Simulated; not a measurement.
# SnRb2I6, r2SCAN: a self-consistent calculation at fixed positions

Program: an electronic-structure code (development build), plane waves with its own PAW datasets. The cell is strained, with displaced atoms. It was generated, and needn't be a real material.

## Input

Lengths are in Å, energies in eV and positions fractional. Keys for the starting density, mixing and convergence are left out.

```yaml
crystal:
  lattice:
    - [0.126658, 5.752725, 5.763154]
    - [5.64181, 0.077663, 5.812149]
    - [5.762903, 5.922813, -0.04343]
  atoms:
    - { symbol: Sn, position: [0.984003, 0.002596, 0.039159] }
    - { symbol: Rb, position: [0.295245, 0.233665, 0.251963] }
    - { symbol: Rb, position: [0.765888, 0.732229, 0.755379] }
    - { symbol: I, position: [0.754082, 0.23046, 0.237898] }
    - { symbol: I, position: [0.196813, 0.764855, 0.295564] }
    - { symbol: I, position: [0.235394, 0.757205, 0.763763] }
    - { symbol: I, position: [0.787684, 0.267871, 0.709099] }
    - { symbol: I, position: [0.230736, 0.244097, 0.743159] }
    - { symbol: I, position: [0.755922, 0.744846, 0.272085] }
kpoints:
  mp_grid: { grid: [3, 3, 3], shift: [0.5, 0.0, 0.0] }
magnetization:
  spin_polarized: false
scf:
  occupations: { method: fermi_dirac }
  lower_state_search: "off"
hamiltonian:
  pseudopotentials: { kind: paw }
  xc: r2scan
basis:
  ecutwfc: 500
```

## Result

- Free energy: -57770.2629 eV per cell, -6418.9181 eV per atom (its zero depends on the PAW datasets)
- Energy extrapolated to zero smearing: -57770.2562 eV per cell
- Valence electrons: 134
- k-points at the start of the run: 14
- Spin: not polarised

Electrons near each atom are the smooth valence density's integral over a sphere (radii in Å: Sn 1.40, Rb 1.40, I 1.40). The spheres may overlap, only waves up to 11 Å⁻¹ are summed, and the values aren't ionic charges.

| Atom | Electrons |
|---|---|
| Sn 1 | 12.31 |
| Rb 2 | 7.43 |
| Rb 3 | 7.43 |
| I 4 | 15.27 |
| I 5 | 15.15 |
| I 6 | 15.09 |
| I 7 | 15.10 |
| I 8 | 15.12 |
| I 9 | 15.12 |

Long-wave Fourier components of the smooth valence density, as the integral over the cell of the density times exp(-iG·r), in electrons:

| h k l | d, Å | Re | Im |
|---|---|---|---|
| 0 0 1 | 6.765 | 3.51 | -2.50 |
| 1 1 1 | 6.700 | 22.3 | -1.59 |
| 0 1 0 | 6.575 | 14.3 | -0.08 |
| 1 0 0 | 6.502 | 23.2 | 2.01 |
| 1 1 0 | 5.809 | 25.7 | 0.50 |
| 1 0 1 | 5.794 | 26.6 | 0.89 |
| 0 1 1 | 5.635 | 25.5 | -8.74 |
| 0 1 -1 | 4.135 | -3.39 | 5.00 |
| 1 1 2 | 4.130 | -4.59 | -5.45 |
| 2 1 1 | 4.070 | -2.88 | -2.65 |
| 1 2 1 | 4.048 | -3.58 | -10.2 |
| 1 0 -1 | 4.042 | -8.31 | -0.38 |
| 1 -1 0 | 3.955 | -3.25 | -5.38 |
| 1 0 2 | 3.544 | 11.7 | -3.17 |

This state isn't known to be the ground state.
